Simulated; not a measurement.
# Ni2Cr4O8, PBE +U: a self-consistent calculation at fixed positions

Program: an electronic-structure code (development build), plane waves with its own PAW datasets. The cell matches entry 9012445 of the Crystallography Open Database, at 0.963 times its volume per atom.

## Input

Lengths are in Å, energies in eV and positions fractional. Keys for the starting density, mixing and convergence are left out.

```yaml
crystal:
  lattice:
    - [0.0, 4.09707269, 4.09707269]
    - [4.09707269, 0.0, 4.09707269]
    - [4.09707269, 4.09707269, 0.0]
  atoms:
    - { symbol: Ni, position: [0.0, 0.0, 0.0], spin: 2.0 }
    - { symbol: Ni, position: [0.25, 0.25, 0.25], spin: 2.0 }
    - { symbol: Cr, position: [0.625, 0.625, 0.625], spin: 3.0 }
    - { symbol: Cr, position: [0.125, 0.625, 0.625], spin: 3.0 }
    - { symbol: Cr, position: [0.625, 0.625, 0.125], spin: 3.0 }
    - { symbol: Cr, position: [0.625, 0.125, 0.625], spin: 3.0 }
    - { symbol: O, position: [0.385, 0.385, 0.385], spin: 0.0 }
    - { symbol: O, position: [0.405, 0.865, 0.865], spin: 0.0 }
    - { symbol: O, position: [0.385, 0.385, 0.845], spin: 0.0 }
    - { symbol: O, position: [0.865, 0.405, 0.865], spin: 0.0 }
    - { symbol: O, position: [0.845, 0.385, 0.385], spin: 0.0 }
    - { symbol: O, position: [0.865, 0.865, 0.865], spin: 0.0 }
    - { symbol: O, position: [0.385, 0.845, 0.385], spin: 0.0 }
    - { symbol: O, position: [0.865, 0.865, 0.405], spin: 0.0 }
kpoints:
  mp_grid: { grid: [4, 4, 4], shift: [0.0, 0.0, 0.0] }
magnetization:
  spin_polarized: true
scf:
  occupations: { method: fermi_dirac, width: 0.0202 }
hamiltonian:
  pseudopotentials: { kind: paw }
  xc: pbe
  hubbard:
    projectors: all-electron-ortho-atomic
    sites:
      - { species: Cr, l: d, u_eff: 6.77 }
      - { species: Ni, l: d, u_eff: 1.08 }
basis:
  ecutwfc: 420
```

## Result

- Free energy: -29716.1632 eV per cell, -2122.5831 eV per atom (its zero depends on the PAW datasets)
- Energy extrapolated to zero smearing: -29716.1632 eV per cell
- Valence electrons: 140
- k-points at the start of the run: 36 (the crystal's symmetry wasn't imposed)
- Spin: collinear
- Total spin moment of the cell: about 8.0 μB

Electrons near each atom are the smooth valence density's integral over a sphere (radii in Å: Ni 1.38, Cr 1.40, O 0.95). The spheres may overlap, only waves up to 11 Å⁻¹ are summed, and the values aren't ionic charges. The spin moments are the program's own, from other spheres that don't overlap.

| Atom | Electrons | Spin moment, μB |
|---|---|---|
| Ni 1 | 18.01 | -1.52 |
| Ni 2 | 18.01 | -1.52 |
| Cr 3 | 14.28 | 2.50 |
| Cr 4 | 14.28 | 2.50 |
| Cr 5 | 14.28 | 2.49 |
| Cr 6 | 14.28 | 2.49 |
| O 7 | 5.83 | -0.12 |
| O 8 | 5.83 | -0.12 |
| O 9 | 5.83 | -0.09 |
| O 10 | 5.83 | -0.09 |
| O 11 | 5.83 | -0.12 |
| O 12 | 5.83 | -0.12 |
| O 13 | 5.83 | -0.13 |
| O 14 | 5.83 | -0.13 |

Long-wave Fourier components of the smooth valence density, as its integral over the cell times exp(-iG·r), in electrons:

| h k l | d, Å | Re | Im |
|---|---|---|---|
| 0 0 1 | 4.731 | -3.43 | 3.42 |
| 0 1 0 | 4.731 | -3.42 | 3.43 |
| 1 0 0 | 4.731 | -3.39 | 3.39 |
| 1 1 1 | 4.731 | -3.39 | -3.39 |
| 0 1 1 | 4.097 | 0.00 | 0.03 |
| 0 1 -1 | 2.897 | 26.9 | 0.09 |
| 1 0 -1 | 2.897 | 27.0 | 0.04 |
| 1 1 2 | 2.897 | 27.0 | -0.04 |
| 1 2 1 | 2.897 | 27.0 | 0.04 |
| 1 -1 0 | 2.897 | 27.0 | -0.04 |
| 2 1 1 | 2.897 | 27.1 | 0.00 |
| 0 1 2 | 2.471 | 22.9 | 22.9 |
| 0 2 1 | 2.471 | 22.9 | 22.9 |
| 1 0 2 | 2.471 | 22.9 | 22.8 |

This state isn't known to be the ground state.
